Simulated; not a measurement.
# GeTiS3, HSE06: a self-consistent calculation at fixed positions

Program: an electronic-structure code (development build), plane waves with its own PAW datasets. The cell is a known structure type with other elements put in, at an estimated volume. It was generated, and needn't be a real material.

## Input

Lengths are in Å, energies in eV and positions fractional. Keys for the starting density, mixing and convergence are left out.

```yaml
crystal:
  lattice:
    - [4.25847936, 0.0, 0.0]
    - [0.0, 4.25847936, 0.0]
    - [0.0, 0.0, 4.25847936]
  atoms:
    - { symbol: Ge, position: [0.0, 0.0, 0.0], spin: 0.0 }
    - { symbol: Ti, position: [0.5, 0.5, 0.5], spin: 1.0 }
    - { symbol: S, position: [0.5, 0.5, 0.0], spin: 0.0 }
    - { symbol: S, position: [0.0, 0.5, 0.5], spin: 0.0 }
    - { symbol: S, position: [0.5, 0.0, 0.5], spin: 0.0 }
kpoints:
  mp_grid: { grid: [3, 3, 3], shift: [0, 0, 0] }
magnetization:
  spin_polarized: true
scf:
  occupations: { method: methfessel_paxton, width: 0.0198 }
  lower_state_search: full
hamiltonian:
  pseudopotentials: { kind: paw }
  xc: hse06
basis:
  ecutwfc: 420
```

## Result

The hybrid ran on the mesh above. Its free energy and density were then corrected to a 4×4×4 mesh, by adding the change that a PBE run showed between the two meshes.

- Free energy: -9501.4498 eV per cell, -1900.2900 eV per atom (its zero depends on the PAW datasets)
- Valence electrons: 44
- Spin: collinear
- Total spin moment of the cell: about 0.0 μB

Electrons near each atom are the smooth valence density's integral over a sphere (radii in Å: Ge 1.40, Ti 1.40, S 1.32). The spheres may overlap, only waves up to 11 Å⁻¹ are summed, and the values aren't ionic charges. The spin moments are the program's own, from other spheres that don't overlap.

| Atom | Electrons | Spin moment, μB |
|---|---|---|
| Ge 1 | 12.22 | 0.01 |
| Ti 2 | 12.61 | 0.24 |
| S 3 | 5.77 | -0.10 |
| S 4 | 5.78 | -0.08 |
| S 5 | 5.77 | -0.10 |

Long-wave Fourier components of the smooth valence density, as its integral over the cell times exp(-iG·r), in electrons:

| h k l | d, Å | Re | Im |
|---|---|---|---|
| 0 0 1 | 4.258 | -2.00 | 0.00 |
| 0 1 0 | 4.258 | -2.00 | 0.00 |
| 1 0 0 | 4.258 | -1.97 | 0.00 |
| 0 1 1 | 3.011 | 14.1 | 0.00 |
| 0 1 -1 | 3.011 | 14.1 | 0.00 |
| 1 0 1 | 3.011 | 14.1 | 0.00 |
| 1 0 -1 | 3.011 | 14.1 | 0.00 |
| 1 1 0 | 3.011 | 14.1 | 0.00 |
| 1 -1 0 | 3.011 | 14.1 | 0.00 |
| 1 1 1 | 2.459 | 7.65 | 0.00 |
| 1 1 -1 | 2.459 | 7.65 | 0.00 |
| 1 -1 1 | 2.459 | 7.65 | 0.00 |
| 1 -1 -1 | 2.459 | 7.65 | 0.00 |
| 0 0 2 | 2.129 | 16.1 | 0.00 |

This state isn't known to be the ground state. A hybrid can settle in a wrong state on a partly filled d or f shell, so these values are doubtful.
